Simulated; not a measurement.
# Zn2Ni2, PBE with spin-orbit coupling: a self-consistent calculation at fixed positions

Program: an electronic-structure code (development build), plane waves with its own PAW datasets. The cell is a known structure type with other elements put in, at an estimated volume, with no exact symmetry. It was generated, and needn't be a real material.

## Input

Lengths are in Å, energies in eV and positions fractional. Keys for the starting density, mixing and convergence are left out.

```yaml
crystal:
  lattice:
    - [4.010492, 0.019466, 0.009003]
    - [0.019466, 3.952472, 0.023499]
    - [0.007429, 0.019391, 3.247663]
  atoms:
    - { symbol: Zn, position: [0.039963, 0.515331, 0.528856] }
    - { symbol: Zn, position: [0.557917, 0.964104, 0.492675] }
    - { symbol: Ni, position: [0.494238, 0.51207, 0.058372], spin: 1.26, spin_axis: [-0.29449, -0.54858, -0.78252] }
    - { symbol: Ni, position: [0.007087, 0.023639, 0.992728], spin: 1.26, spin_axis: [-0.60934, 0.73858, -0.28846] }
kpoints:
  mp_grid: { grid: [5, 5, 6], shift: [0.0, 0.0, 0.5] }
magnetization:
  noncollinear: true
  spin_orbit: true
scf:
  occupations: { method: fermi_dirac }
hamiltonian:
  pseudopotentials: { kind: paw_fr }
  xc: pbe
basis:
  ecutwfc: 420
```

## Result

The moments were held by a constraint that the input above leaves out: spin_locking {"lock_directions": true}.

- Free energy: -18318.7937 eV per cell, -4579.6984 eV per atom (its zero depends on the PAW datasets)
- Energy extrapolated to zero smearing: -18318.7595 eV per cell
- Valence electrons: 60
- k-points at the start of the run: 150
- Spin: spinor wavefunctions, with every site's spin moment under 0.01 μB

Electrons near each atom are the smooth valence density's integral over a sphere (radii in Å: Zn 1.40, Ni 1.38). The spheres may overlap, only waves up to 11 Å⁻¹ are summed, and the values aren't ionic charges.

| Atom | Electrons |
|---|---|
| Zn 1 | 11.56 |
| Zn 2 | 11.54 |
| Ni 3 | 17.63 |
| Ni 4 | 17.60 |

Long-wave Fourier components of the smooth valence density, as its integral over the cell times exp(-iG·r), in electrons:

| h k l | d, Å | Re | Im |
|---|---|---|---|
| 1 0 0 | 4.010 | 0.32 | -0.19 |
| 0 1 0 | 3.952 | -0.33 | 1.99 |
| 0 0 1 | 3.248 | 9.88 | -3.26 |
| 1 1 0 | 2.829 | 10.4 | 0.86 |
| 1 -1 0 | 2.801 | 11.4 | 8.65 |
| 1 0 1 | 2.529 | 0.99 | 4.87 |
| 0 1 1 | 2.524 | 1.13 | -0.07 |
| 1 0 -1 | 2.518 | 0.34 | -8.47 |
| 0 1 -1 | 2.495 | 0.37 | -6.60 |
| 1 1 1 | 2.145 | 33.6 | -10.0 |
| 1 -1 -1 | 2.127 | 32.7 | 1.92 |
| 1 1 -1 | 2.121 | 34.1 | -1.39 |
| 1 -1 1 | 2.116 | 33.4 | -6.75 |
| 2 0 0 | 2.005 | 31.3 | -7.46 |
